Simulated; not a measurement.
# Sr2Cu3S2O2, PBE: a self-consistent calculation at fixed positions

Program: an electronic-structure code (development build), plane waves with its own PAW datasets. The cell is strained, with displaced atoms. It was generated, and needn't be a real material.

## Input

Lengths are in Å, energies in eV and positions fractional. Keys for the starting density, mixing and convergence are left out.

```yaml
crystal:
  lattice:
    - [-0.015084, 3.856532, 0.000422]
    - [3.886319, -0.015084, 0.013857]
    - [1.903419, 1.919742, -8.975506]
  atoms:
    - { symbol: Sr, position: [0.589934, 0.595799, 0.808239] }
    - { symbol: Sr, position: [0.42486, 0.402429, 0.185916] }
    - { symbol: Cu, position: [0.98775, 0.996003, 0.002571] }
    - { symbol: S, position: [0.187871, 0.167718, 0.656474] }
    - { symbol: S, position: [0.843631, 0.824868, 0.34469] }
    - { symbol: Cu, position: [0.246996, 0.755938, 0.496732] }
    - { symbol: Cu, position: [0.737153, 0.263955, 0.506391] }
    - { symbol: O, position: [0.998295, 0.470157, 0.004532] }
    - { symbol: O, position: [0.487496, 0.965715, 0.004041] }
kpoints:
  mp_grid: { grid: [5, 5, 2], shift: [0.5, 0.0, 0.5] }
magnetization:
  spin_polarized: false
scf:
  occupations: { method: fermi_dirac }
  lower_state_search: "off"
hamiltonian:
  pseudopotentials: { kind: paw }
  xc: pbe
basis:
  ecutwfc: 420
```

## Result

- Free energy: -29909.6345 eV per cell, -3323.2927 eV per atom (its zero depends on the PAW datasets)
- Energy extrapolated to zero smearing: -29909.6140 eV per cell
- Valence electrons: 101
- k-points at the start of the run: 25
- Spin: not polarised

Electrons near each atom are the smooth valence density's integral over a sphere (radii in Å: Sr 1.40, Cu 1.40, S 1.32, O 0.95). The spheres may overlap, only waves up to 11 Å⁻¹ are summed, and the values aren't ionic charges.

| Atom | Electrons |
|---|---|
| Sr 1 | 8.09 |
| Sr 2 | 8.12 |
| Cu 3 | 19.27 |
| S 4 | 5.51 |
| S 5 | 5.49 |
| Cu 6 | 18.73 |
| Cu 7 | 18.74 |
| O 8 | 5.69 |
| O 9 | 5.68 |

Long-wave Fourier components of the smooth valence density, as its integral over the cell times exp(-iG·r), in electrons:

| h k l | d, Å | Re | Im |
|---|---|---|---|
| 0 0 1 | 8.982 | -6.05 | -0.12 |
| 0 0 2 | 4.491 | 47.7 | -2.11 |
| 0 1 0 | 3.804 | 8.70 | 0.61 |
| 0 1 1 | 3.793 | 11.0 | 0.00 |
| 1 0 0 | 3.771 | 7.91 | 0.95 |
| 1 0 1 | 3.770 | 9.92 | 0.51 |
| 0 1 -1 | 3.271 | 11.0 | 0.53 |
| 0 1 2 | 3.249 | 8.31 | 0.28 |
| 1 0 -1 | 3.243 | 12.1 | 1.67 |
| 1 0 2 | 3.242 | 12.7 | 0.98 |
| 0 0 3 | 2.994 | -8.84 | -1.09 |
| 1 -1 0 | 2.748 | -9.51 | -2.08 |
| 1 1 1 | 2.727 | -9.66 | -0.57 |
| 0 1 -2 | 2.648 | 24.9 | 0.66 |

This state isn't known to be the ground state.
